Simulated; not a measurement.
# Cu5Lu, PBE: a self-consistent calculation at fixed positions

Program: an electronic-structure code (development build), plane waves with its own PAW datasets. The cell is a known structure type with other elements put in, at an estimated volume. It was generated, and needn't be a real material.

## Input

Lengths are in Å, energies in eV and positions fractional. Keys for the starting density, mixing and convergence are left out.

```yaml
crystal:
  lattice:
    - [5.117919, 0.0, 0.0]
    - [-2.558959, 4.432248, 0.0]
    - [0.0, 0.0, 3.947636]
  atoms:
    - { symbol: Cu, position: [0.3333, 0.6667, 0.0] }
    - { symbol: Cu, position: [0.6666, 0.3333, 0.0] }
    - { symbol: Lu, position: [0.0, 0.0, 0.0] }
    - { symbol: Cu, position: [0.5, 0.0, 0.5] }
    - { symbol: Cu, position: [0.5, 0.5, 0.5] }
    - { symbol: Cu, position: [0.0, 0.5, 0.5] }
kpoints:
  mp_grid: { grid: [4, 4, 5], shift: [0.0, 0.0, 0.0] }
magnetization:
  spin_polarized: false
scf:
  occupations: { method: fermi_dirac, width: 0.0199 }
  lower_state_search: "off"
hamiltonian:
  pseudopotentials: { kind: paw }
  xc: pbe
basis:
  ecutwfc: 420
```

## Result

- Free energy: -47859.2331 eV per cell, -7976.5389 eV per atom (its zero depends on the PAW datasets)
- Energy extrapolated to zero smearing: -47859.2297 eV per cell
- Valence electrons: 120
- k-points at the start of the run: 21
- Spin: not polarised

Electrons near each atom are the smooth valence density's integral over a sphere (radii in Å: Cu 1.40, Lu 1.40). The spheres may overlap, only waves up to 11 Å⁻¹ are summed, and the values aren't ionic charges.

| Atom | Electrons |
|---|---|
| Cu 1 | 18.82 |
| Cu 2 | 18.82 |
| Lu 3 | 22.78 |
| Cu 4 | 18.80 |
| Cu 5 | 18.80 |
| Cu 6 | 18.80 |

Long-wave Fourier components of the smooth valence density, as the integral over the cell of the density times exp(-iG·r), in electrons:

| h k l | d, Å | Re | Im |
|---|---|---|---|
| 0 1 0 | 4.432 | -12.9 | 0.00 |
| 1 0 0 | 4.432 | -12.9 | -0.01 |
| 1 -1 0 | 4.432 | -12.9 | -0.01 |
| 0 0 1 | 3.948 | 3.47 | 0.00 |
| 0 1 1 | 2.948 | 17.0 | 0.00 |
| 0 1 -1 | 2.948 | 17.0 | 0.00 |
| 1 0 1 | 2.948 | 17.0 | 0.00 |
| 1 0 -1 | 2.948 | 17.0 | 0.00 |
| 1 -1 1 | 2.948 | 17.0 | 0.00 |
| 1 -1 -1 | 2.948 | 17.0 | 0.00 |
| 1 1 0 | 2.559 | 28.8 | 0.01 |
| 1 -2 0 | 2.559 | 28.8 | 0.01 |
| 2 -1 0 | 2.559 | 28.8 | 0.02 |
| 0 2 0 | 2.216 | 38.3 | 0.00 |

This state isn't known to be the ground state.
